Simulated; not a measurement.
# Rb2F6V, PBE +U: a self-consistent calculation at fixed positions

Program: an electronic-structure code (development build), plane waves with its own PAW datasets. The cell is a crystal's, with a point defect. It was generated, and needn't be a real material.

## Input

Lengths are in Å, energies in eV and positions fractional. Keys for the starting density, mixing and convergence are left out.

```yaml
crystal:
  lattice:
    - [-0.008089, 4.395403, 4.48879]
    - [4.559689, -0.016188, 4.496889]
    - [4.520723, 4.364536, 0.022778]
  atoms:
    - { symbol: Rb, position: [0.248663, 0.27414, 0.224251], spin: 0.0 }
    - { symbol: Rb, position: [0.750534, 0.782827, 0.712208], spin: 0.0 }
    - { symbol: F, position: [0.753036, 0.259601, 0.222334], spin: 0.0 }
    - { symbol: F, position: [0.233539, 0.764711, 0.253083], spin: 0.0 }
    - { symbol: F, position: [0.214561, 0.72289, 0.779027], spin: 0.0 }
    - { symbol: F, position: [0.777609, 0.25442, 0.789457], spin: 0.0 }
    - { symbol: F, position: [0.174808, 0.231889, 0.798881], spin: 0.0 }
    - { symbol: F, position: [0.798412, 0.774433, 0.26535], spin: 0.0 }
    - { symbol: V, position: [0.004983, 0.990798, 0.001464], spin: 2.0 }
kpoints:
  mp_grid: { grid: [4, 4, 4], shift: [0.5, 0.5, 0.5] }
magnetization:
  spin_polarized: true
scf:
  occupations: { method: fermi_dirac }
  lower_state_search: "off"
hamiltonian:
  pseudopotentials: { kind: paw }
  xc: pbe
  hubbard: { projectors: atomic, sites: [{ species: V, l: d, u_eff: 5.52 }] }
total_charge: -1
basis:
  ecutwfc: 420
```

## Result

- Free energy: -14298.2129 eV per cell, -1588.6903 eV per atom (its zero depends on the PAW datasets)
- Energy extrapolated to zero smearing: -14298.2129 eV per cell
- Valence electrons: 74
- k-points at the start of the run: 32
- Spin: collinear
- Total spin moment of the cell: about 2.0 μB

Electrons near each atom are the smooth valence density's integral over a sphere (radii in Å: Rb 1.40, F 0.96, V 1.40). The spheres may overlap, only waves up to 11 Å⁻¹ are summed, and the values aren't ionic charges. The spin moments are the program's own, from other spheres that don't overlap.

| Atom | Electrons | Spin moment, μB |
|---|---|---|
| Rb 1 | 7.46 | 0.00 |
| Rb 2 | 7.47 | 0.00 |
| F 3 | 6.67 | -0.01 |
| F 4 | 6.68 | -0.01 |
| F 5 | 6.67 | -0.01 |
| F 6 | 6.71 | -0.01 |
| F 7 | 6.74 | -0.01 |
| F 8 | 6.73 | -0.01 |
| V 9 | 12.48 | 1.51 |

Eigenvalues of the Hubbard occupation matrices (spin up; spin down):

- V 9 3d: 0.17 0.28 0.41 0.99 1.00; 0.08 0.11 0.14 0.23 0.34

Long-wave Fourier components of the smooth valence density, as its integral over the cell times exp(-iG·r), in electrons:

| h k l | d, Å | Re | Im |
|---|---|---|---|
| 0 1 0 | 5.185 | 11.5 | 0.42 |
| 1 0 0 | 5.174 | 19.0 | 0.20 |
| 1 1 1 | 5.160 | 17.9 | -1.38 |
| 0 0 1 | 5.126 | 15.2 | -0.75 |
| 0 1 1 | 4.544 | 10.1 | -5.73 |
| 1 1 0 | 4.481 | 12.3 | 2.43 |
| 1 0 1 | 4.388 | 11.0 | -0.92 |
| 1 2 1 | 3.202 | 7.51 | -4.79 |
| 1 0 -1 | 3.180 | 8.11 | -4.82 |
| 1 -1 0 | 3.173 | 5.52 | 1.18 |
| 2 1 1 | 3.140 | 10.0 | 6.13 |
| 1 1 2 | 3.140 | 6.03 | 0.55 |
| 0 1 -1 | 3.130 | 5.40 | -4.85 |
| 0 2 1 | 2.740 | 9.12 | 0.59 |

This state isn't known to be the ground state.
